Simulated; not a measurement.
# Nd2O2Cl2, r2SCAN0: a self-consistent calculation at fixed positions

Program: an electronic-structure code (development build), plane waves with its own PAW datasets. The cell is a known structure type with other elements put in, at an estimated volume. It was generated, and needn't be a real material.

## Input

Lengths are in Å, energies in eV and positions fractional. Keys for the starting density, mixing and convergence are left out.

```yaml
crystal:
  lattice:
    - [3.921018, 0.0, 0.0]
    - [0.0, 3.921018, 0.0]
    - [0.0, 0.0, 6.627455]
  atoms:
    - { symbol: Nd, position: [0.0, 0.5, 0.18], spin: 3.0 }
    - { symbol: Nd, position: [0.5, 0.0, 0.82], spin: -3.0 }
    - { symbol: O, position: [0.0, 0.0, 0.0] }
    - { symbol: O, position: [0.5, 0.5, 0.0] }
    - { symbol: Cl, position: [0.0, 0.5, 0.64] }
    - { symbol: Cl, position: [0.5, 0.0, 0.36] }
kpoints:
  mp_grid: { grid: [3, 3, 2], shift: [0, 0, 0] }
magnetization:
  spin_polarized: true
scf:
  occupations: { method: fermi_dirac }
hamiltonian:
  pseudopotentials: { kind: paw }
  xc: r2scan0
basis:
  ecutwfc: 500
```

## Result

The hybrid ran on the mesh above. Its free energy and density were then corrected to a 5×5×3 mesh, by adding the change that an r2SCAN run showed between the two meshes.

- Free energy: -18006.1018 eV per cell, -3001.0170 eV per atom (its zero depends on the PAW datasets)
- Valence electrons: 54
- Spin: collinear
- Total spin moment of the cell: about 0.0 μB

Electrons near each atom are the smooth valence density's integral over a sphere (radii in Å: Nd 1.40, O 0.95, Cl 1.28). The spheres may overlap, only waves up to 11 Å⁻¹ are summed, and the values aren't ionic charges. The spin moments are the program's own, from other spheres that don't overlap.

| Atom | Electrons | Spin moment, μB |
|---|---|---|
| Nd 1 | 11.54 | 2.89 |
| Nd 2 | 11.54 | -2.89 |
| O 3 | 5.83 | 0.00 |
| O 4 | 5.83 | 0.00 |
| Cl 5 | 6.33 | 0.00 |
| Cl 6 | 6.33 | 0.00 |

Long-wave Fourier components of the smooth valence density, as its integral over the cell times exp(-iG·r), in electrons:

| h k l | d, Å | Re | Im |
|---|---|---|---|
| 0 0 1 | 6.628 | 13.6 | 0.00 |
| 0 1 1 | 3.375 | 0.00 | 7.15 |
| 0 1 -1 | 3.375 | 0.00 | -7.15 |
| 1 0 1 | 3.375 | 0.00 | -7.14 |
| 1 0 -1 | 3.375 | 0.00 | 7.14 |
| 0 0 2 | 3.314 | -1.01 | 0.00 |
| 1 1 0 | 2.773 | -9.33 | 0.00 |
| 1 -1 0 | 2.773 | -9.33 | 0.00 |
| 1 1 1 | 2.558 | 7.26 | 0.00 |
| 1 1 -1 | 2.558 | 7.26 | 0.00 |
| 1 -1 1 | 2.558 | 7.25 | 0.00 |
| 1 -1 -1 | 2.558 | 7.27 | 0.00 |
| 0 1 2 | 2.531 | 0.00 | 13.1 |
| 0 1 -2 | 2.531 | 0.00 | -13.1 |

This state isn't known to be the ground state. A hybrid can settle in a wrong state on a partly filled d or f shell, so these values are doubtful.
